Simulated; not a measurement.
# NBiCa3, r2SCAN: a self-consistent calculation at fixed positions

Program: an electronic-structure code (development build), plane waves with its own PAW datasets. The cell is a known structure type with other elements put in, at an estimated volume, with no exact symmetry. It was generated, and needn't be a real material.

## Input

Lengths are in Å, energies in eV and positions fractional. Keys for the starting density, mixing and convergence are left out.

```yaml
crystal:
  lattice:
    - [4.89634397, 0.07169279, 0.11093608]
    - [0.07169279, 4.95099177, -0.05374842]
    - [0.11093608, -0.05374842, 5.11879488]
  atoms:
    - { symbol: "N", position: [0.544133, 0.528054, 0.473002] }
    - { symbol: Bi, position: [0.946843, 0.991265, 0.040565] }
    - { symbol: Ca, position: [0.051372, 0.515155, 0.500376] }
    - { symbol: Ca, position: [0.425605, 0.01826, 0.490768] }
    - { symbol: Ca, position: [0.501308, 0.494326, 0.964103] }
kpoints:
  mp_grid: { grid: [4, 4, 4], shift: [0.0, 0.0, 0.5] }
magnetization:
  spin_polarized: false
scf:
  occupations: { method: cold, width: 0.0118 }
  lower_state_search: "off"
hamiltonian:
  pseudopotentials: { kind: paw }
  xc: r2scan
basis:
  ecutwfc: 500
```

## Result

- Free energy: -18265.7087 eV per cell, -3653.1417 eV per atom (its zero depends on the PAW datasets)
- Energy extrapolated to zero smearing: -18265.7087 eV per cell
- Valence electrons: 50
- k-points at the start of the run: 32
- Spin: not polarised

Electrons near each atom are the smooth valence density's integral over a sphere (radii in Å: N 1.02, Bi 1.40, Ca 1.40). The spheres may overlap, only waves up to 11 Å⁻¹ are summed, and the values aren't ionic charges.

| Atom | Electrons |
|---|---|
| N 1 | 4.70 |
| Bi 2 | 12.99 |
| Ca 3 | 8.51 |
| Ca 4 | 8.47 |
| Ca 5 | 8.43 |

Long-wave Fourier components of the smooth valence density, as the integral over the cell of the density times exp(-iG·r), in electrons:

| h k l | d, Å | Re | Im |
|---|---|---|---|
| 0 0 1 | 5.114 | -1.06 | -2.51 |
| 0 1 0 | 4.949 | -0.57 | 1.06 |
| 1 0 0 | 4.891 | -0.65 | -0.69 |
| 1 0 1 | 3.617 | 6.85 | 4.20 |
| 0 1 -1 | 3.597 | 6.76 | 3.21 |
| 1 1 0 | 3.532 | 6.96 | 2.30 |
| 0 1 1 | 3.517 | 7.10 | -3.78 |
| 1 0 -1 | 3.458 | 5.02 | 9.24 |
| 1 -1 0 | 3.428 | 7.69 | -0.18 |
| 1 1 1 | 2.929 | 19.6 | 3.33 |
| 1 -1 1 | 2.911 | 19.2 | 2.96 |
| 1 1 -1 | 2.884 | 18.7 | 4.82 |
| 1 -1 -1 | 2.788 | 17.8 | 4.59 |
| 0 0 2 | 2.557 | 22.5 | 0.49 |

This state isn't known to be the ground state.
